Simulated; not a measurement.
# IrLiGa2, r2SCAN0: a self-consistent calculation at fixed positions

Program: an electronic-structure code (development build), plane waves with its own PAW datasets. The cell is strained, with displaced atoms. It was generated, and needn't be a real material.

## Input

Lengths are in Å, energies in eV and positions fractional. Keys for the starting density, mixing and convergence are left out.

```yaml
crystal:
  lattice:
    - [-0.049663, 2.993434, 2.978375]
    - [3.046007, -0.042975, 2.971687]
    - [3.004632, 2.94537, -0.001599]
  atoms:
    - { symbol: Ir, position: [0.974112, 0.000449, 0.003595] }
    - { symbol: Li, position: [0.464302, 0.439177, 0.585783] }
    - { symbol: Ga, position: [0.231177, 0.245801, 0.34378] }
    - { symbol: Ga, position: [0.753029, 0.730957, 0.768073] }
kpoints:
  mp_grid: { grid: [3, 3, 3], shift: [0, 0, 0] }
magnetization:
  spin_polarized: false
scf:
  occupations: { method: fermi_dirac }
hamiltonian:
  pseudopotentials: { kind: paw }
  xc: r2scan0
basis:
  ecutwfc: 500
```

## Result

The hybrid ran on the mesh above. Its free energy and density were then corrected to a 5×5×5 mesh, by adding the change that an r2SCAN run showed between the two meshes.

- Free energy: -19730.0173 eV per cell, -4932.5043 eV per atom (its zero depends on the PAW datasets)
- Valence electrons: 46
- k-points at the start of the run: 14
- Spin: not polarised

Electrons near each atom are the smooth valence density's integral over a sphere (radii in Å: Ir 1.40, Li 1.40, Ga 1.40). The spheres may overlap, only waves up to 11 Å⁻¹ are summed, and the values aren't ionic charges.

| Atom | Electrons |
|---|---|
| Ir 1 | 16.36 |
| Li 2 | 3.24 |
| Ga 3 | 12.45 |
| Ga 4 | 12.32 |

Long-wave Fourier components of the smooth valence density, as its integral over the cell times exp(-iG·r), in electrons:

| h k l | d, Å | Re | Im |
|---|---|---|---|
| 1 0 0 | 3.510 | 10.7 | 1.47 |
| 0 1 0 | 3.499 | 8.70 | -0.90 |
| 0 0 1 | 3.436 | 5.31 | 2.44 |
| 1 1 1 | 3.434 | 13.2 | 0.49 |
| 0 1 1 | 3.049 | -4.83 | 4.32 |
| 1 0 1 | 2.990 | -5.38 | 6.19 |
| 1 1 0 | 2.976 | -6.58 | 0.45 |
| 1 -1 0 | 2.168 | 22.5 | 0.47 |
| 1 0 -1 | 2.133 | 20.0 | 7.61 |
| 1 2 1 | 2.127 | 21.4 | -0.71 |
| 2 1 1 | 2.111 | 21.5 | -0.32 |
| 0 1 -1 | 2.107 | 20.0 | 7.15 |
| 1 1 2 | 2.103 | 18.2 | -7.09 |
| 1 -1 -1 | 1.848 | -0.88 | -1.15 |

This state isn't known to be the ground state.
